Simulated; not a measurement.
# Co2H2, BLYP: a self-consistent calculation at fixed positions

Program: an electronic-structure code (development build), plane waves with its own PAW datasets. The cell is a known structure type with other elements put in, at an estimated volume. It was generated, and needn't be a real material.

## Input

Lengths are in Å, energies in eV and positions fractional. Keys for the starting density, mixing and convergence are left out.

```yaml
crystal:
  lattice:
    - [1.377611, 2.38609, 0.0]
    - [-1.377611, 2.38609, 0.0]
    - [0.0, 0.0, 4.394259]
  atoms:
    - { symbol: Co, position: [0.33333, 0.33334, 0.0] }
    - { symbol: Co, position: [0.66666, 0.66667, 0.5] }
    - { symbol: H, position: [0.33333, 0.33334, 0.385] }
    - { symbol: H, position: [0.66666, 0.66667, 0.885] }
kpoints:
  mp_grid: { grid: [7, 7, 4], shift: [0.0, 0.0, 0.5] }
magnetization:
  spin_polarized: true
  magnetic_field: 259.54
scf:
  occupations: { method: fermi_dirac }
hamiltonian:
  pseudopotentials: { kind: paw }
  xc: blyp
basis:
  ecutwfc: 420
```

## Result

- Free energy: -10299.7075 eV per cell, -2574.9269 eV per atom (its zero depends on the PAW datasets)
- Energy extrapolated to zero smearing: -10299.6511 eV per cell
- Valence electrons: 36
- k-points at the start of the run: 16
- Spin: collinear
- Total spin moment of the cell: about 2.5 μB

Electrons near each atom are the smooth valence density's integral over a sphere (radii in Å: Co 1.39, H 0.66). The spheres may overlap, only waves up to 11 Å⁻¹ are summed, and the values aren't ionic charges. The spin moments are the program's own, from other spheres that don't overlap.

| Atom | Electrons | Spin moment, μB |
|---|---|---|
| Co 1 | 16.96 | 1.16 |
| Co 2 | 16.96 | 1.16 |
| H 3 | 0.80 | -0.01 |
| H 4 | 0.80 | -0.01 |

Long-wave Fourier components of the smooth valence density, as its integral over the cell times exp(-iG·r), in electrons:

| h k l | d, Å | Re | Im |
|---|---|---|---|
| 0 1 0 | 2.386 | -11.5 | 0.00 |
| 1 0 0 | 2.386 | -11.5 | 0.00 |
| 1 1 0 | 2.386 | -11.5 | 0.00 |
| 0 0 2 | 2.197 | 20.8 | 1.00 |
| 0 1 1 | 2.097 | -0.55 | -16.6 |
| 0 1 -1 | 2.097 | 0.55 | -16.6 |
| 1 0 1 | 2.097 | -0.55 | -16.6 |
| 1 0 -1 | 2.097 | 0.55 | -16.6 |
| 1 1 1 | 2.097 | 0.55 | 16.6 |
| 1 1 -1 | 2.097 | -0.55 | 16.6 |
| 0 1 2 | 1.616 | -7.82 | -0.31 |
| 0 1 -2 | 1.616 | -7.82 | 0.31 |
| 1 0 2 | 1.616 | -7.82 | -0.31 |
| 1 0 -2 | 1.616 | -7.82 | 0.31 |

This state isn't known to be the ground state.
